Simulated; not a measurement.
# Ag4Sb4S8, a composed functional: a self-consistent calculation at fixed positions

Program: an electronic-structure code (development build), plane waves with its own PAW datasets. The cell matches entry 9002733 of the Crystallography Open Database, at 0.991 times its volume per atom.

## Input

Lengths are in Å, energies in eV and positions fractional. Keys for the starting density, mixing and convergence are left out.

```yaml
crystal:
  lattice:
    - [6.41214251, 2.19803579, 0.0]
    - [6.41214251, -2.19803579, 0.0]
    - [1.94346446, 0.0, -13.03515487]
  atoms:
    - { symbol: Ag, position: [0.02945, 0.97055, 0.75] }
    - { symbol: Ag, position: [0.97055, 0.02945, 0.25] }
    - { symbol: Ag, position: [0.5, 0.5, 0.5] }
    - { symbol: Ag, position: [0.5, 0.5, 0.0] }
    - { symbol: Sb, position: [0.22192, 0.28908, 0.37338] }
    - { symbol: Sb, position: [0.71092, 0.77808, 0.12662] }
    - { symbol: Sb, position: [0.77808, 0.71092, 0.62662] }
    - { symbol: Sb, position: [0.28908, 0.22192, 0.87338] }
    - { symbol: S, position: [0.49437, 0.79237, 0.30046] }
    - { symbol: S, position: [0.20763, 0.50563, 0.19954] }
    - { symbol: S, position: [0.50563, 0.20763, 0.69954] }
    - { symbol: S, position: [0.79237, 0.49437, 0.80046] }
    - { symbol: S, position: [0.29133, 0.93213, 0.58233] }
    - { symbol: S, position: [0.06787, 0.70867, 0.91767] }
    - { symbol: S, position: [0.70867, 0.06787, 0.41767] }
    - { symbol: S, position: [0.93213, 0.29133, 0.08233] }
kpoints:
  mp_grid: { grid: [4, 4, 2], shift: [0.0, 0.0, 0.5] }
magnetization:
  spin_polarized: false
scf:
  occupations: { method: fermi_dirac }
  lower_state_search: "off"
hamiltonian:
  pseudopotentials: { kind: paw }
  xc: { exchange: { rpw86: 0.71, slater: 0.29 }, correlation: pbe }
basis:
  ecutwfc: 420
```

## Result

- Free energy: -63304.9542 eV per cell, -3956.5596 eV per atom (its zero depends on the PAW datasets)
- Energy extrapolated to zero smearing: -63304.9536 eV per cell
- Valence electrons: 184
- k-points at the start of the run: 10
- Spin: not polarised

Electrons near each atom are the smooth valence density's integral over a sphere (radii in Å: Ag 1.40, Sb 1.40, S 1.32). The spheres may overlap, only waves up to 11 Å⁻¹ are summed, and the values aren't ionic charges.

| Atom | Electrons |
|---|---|
| Ag 1 | 18.01 |
| Ag 2 | 18.01 |
| Ag 3 | 18.06 |
| Ag 4 | 18.06 |
| Sb 5 | 13.03 |
| Sb 6 | 13.03 |
| Sb 7 | 13.03 |
| Sb 8 | 13.03 |
| S 9 | 5.33 |
| S 10 | 5.33 |
| S 11 | 5.33 |
| S 12 | 5.33 |
| S 13 | 5.38 |
| S 14 | 5.38 |
| S 15 | 5.38 |
| S 16 | 5.38 |

Long-wave Fourier components of the smooth valence density, as the integral over the cell of the density times exp(-iG·r), in electrons:

| h k l | d, Å | Re | Im |
|---|---|---|---|
| 0 0 2 | 6.518 | -6.97 | 0.00 |
| 1 1 0 | 6.342 | 15.9 | 0.00 |
| 1 1 2 | 4.923 | -2.46 | 0.00 |
| 1 1 -2 | 4.243 | 12.4 | 0.00 |
| 0 1 0 | 4.154 | -2.62 | 0.00 |
| 1 0 0 | 4.154 | -2.62 | 0.00 |
| 0 1 1 | 4.014 | -7.56 | 0.00 |
| 1 0 1 | 4.014 | 7.56 | 0.00 |
| 0 1 -1 | 3.904 | -0.85 | 0.00 |
| 1 0 -1 | 3.904 | 0.85 | 0.00 |
| 0 1 2 | 3.582 | -17.7 | 0.00 |
| 1 0 2 | 3.582 | -17.7 | 0.00 |
| 0 1 -2 | 3.429 | -80.0 | 0.00 |
| 1 0 -2 | 3.429 | -80.0 | 0.00 |

This state isn't known to be the ground state.
